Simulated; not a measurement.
# Sn4Pr2Ni4, PBE: a self-consistent calculation at fixed positions

Program: an electronic-structure code (development build), plane waves with its own PAW datasets. The cell is strained, with displaced atoms. It was generated, and needn't be a real material.

## Input

Lengths are in Å, energies in eV and positions fractional. Keys for the starting density, mixing and convergence are left out.

```yaml
crystal:
  lattice:
    - [-2.066019, 2.146815, 5.214073]
    - [4.382283, 0.004872, 0.107281]
    - [2.075763, 6.326643, -5.160057]
  atoms:
    - { symbol: Sn, position: [0.088706, 0.39012, 0.333946] }
    - { symbol: Sn, position: [0.565693, 0.357402, 0.815797] }
    - { symbol: Sn, position: [0.451306, 0.596786, 0.175007] }
    - { symbol: Sn, position: [0.940033, 0.588883, 0.691184] }
    - { symbol: Pr, position: [0.980234, 0.982003, 0.018485] }
    - { symbol: Pr, position: [0.501692, 0.001179, 0.488115] }
    - { symbol: Ni, position: [0.107216, 0.261883, 0.628769] }
    - { symbol: Ni, position: [0.61511, 0.220005, 0.144148] }
    - { symbol: Ni, position: [0.3485, 0.734826, 0.869093] }
    - { symbol: Ni, position: [0.876531, 0.774028, 0.387027] }
kpoints:
  mp_grid: { grid: [4, 5, 3], shift: [0.0, 0.5, 0.5] }
magnetization:
  spin_polarized: false
scf:
  occupations: { method: fermi_dirac }
  lower_state_search: "off"
hamiltonian:
  pseudopotentials: { kind: paw }
  xc: pbe
basis:
  ecutwfc: 420
```

## Result

- Free energy: -61326.9104 eV per cell, -6132.6910 eV per atom (its zero depends on the PAW datasets)
- Energy extrapolated to zero smearing: -61326.3959 eV per cell
- Valence electrons: 154
- k-points at the start of the run: 31
- Spin: not polarised

Electrons near each atom are the smooth valence density's integral over a sphere (radii in Å: Sn 1.40, Pr 1.40, Ni 1.38). The spheres may overlap, only waves up to 11 Å⁻¹ are summed, and the values aren't ionic charges.

| Atom | Electrons |
|---|---|
| Sn 1 | 12.59 |
| Sn 2 | 12.55 |
| Sn 3 | 12.67 |
| Sn 4 | 12.74 |
| Pr 5 | 10.37 |
| Pr 6 | 10.41 |
| Ni 7 | 17.87 |
| Ni 8 | 17.79 |
| Ni 9 | 17.78 |
| Ni 10 | 17.70 |

Long-wave Fourier components of the smooth valence density, as its integral over the cell times exp(-iG·r), in electrons:

| h k l | d, Å | Re | Im |
|---|---|---|---|
| 0 0 1 | 7.824 | -2.76 | -0.65 |
| 1 0 0 | 5.429 | 1.58 | -0.67 |
| 1 0 -1 | 5.249 | -47.4 | -6.75 |
| 0 1 0 | 4.112 | -12.8 | -2.35 |
| 1 -1 -1 | 3.974 | -9.40 | 4.06 |
| 1 0 1 | 3.945 | -13.3 | 3.87 |
| 0 0 2 | 3.912 | -13.0 | 0.86 |
| 0 1 1 | 3.861 | 0.23 | -4.91 |
| 1 -1 0 | 3.797 | -3.18 | 3.84 |
| 1 0 -2 | 3.745 | 1.00 | 0.14 |
| 0 1 -1 | 3.453 | 0.67 | 7.94 |
| 1 -1 -2 | 3.335 | 2.97 | 3.03 |
| 0 1 2 | 3.047 | -11.0 | 6.15 |
| 1 -1 1 | 3.042 | -10.8 | -8.10 |

This state isn't known to be the ground state.
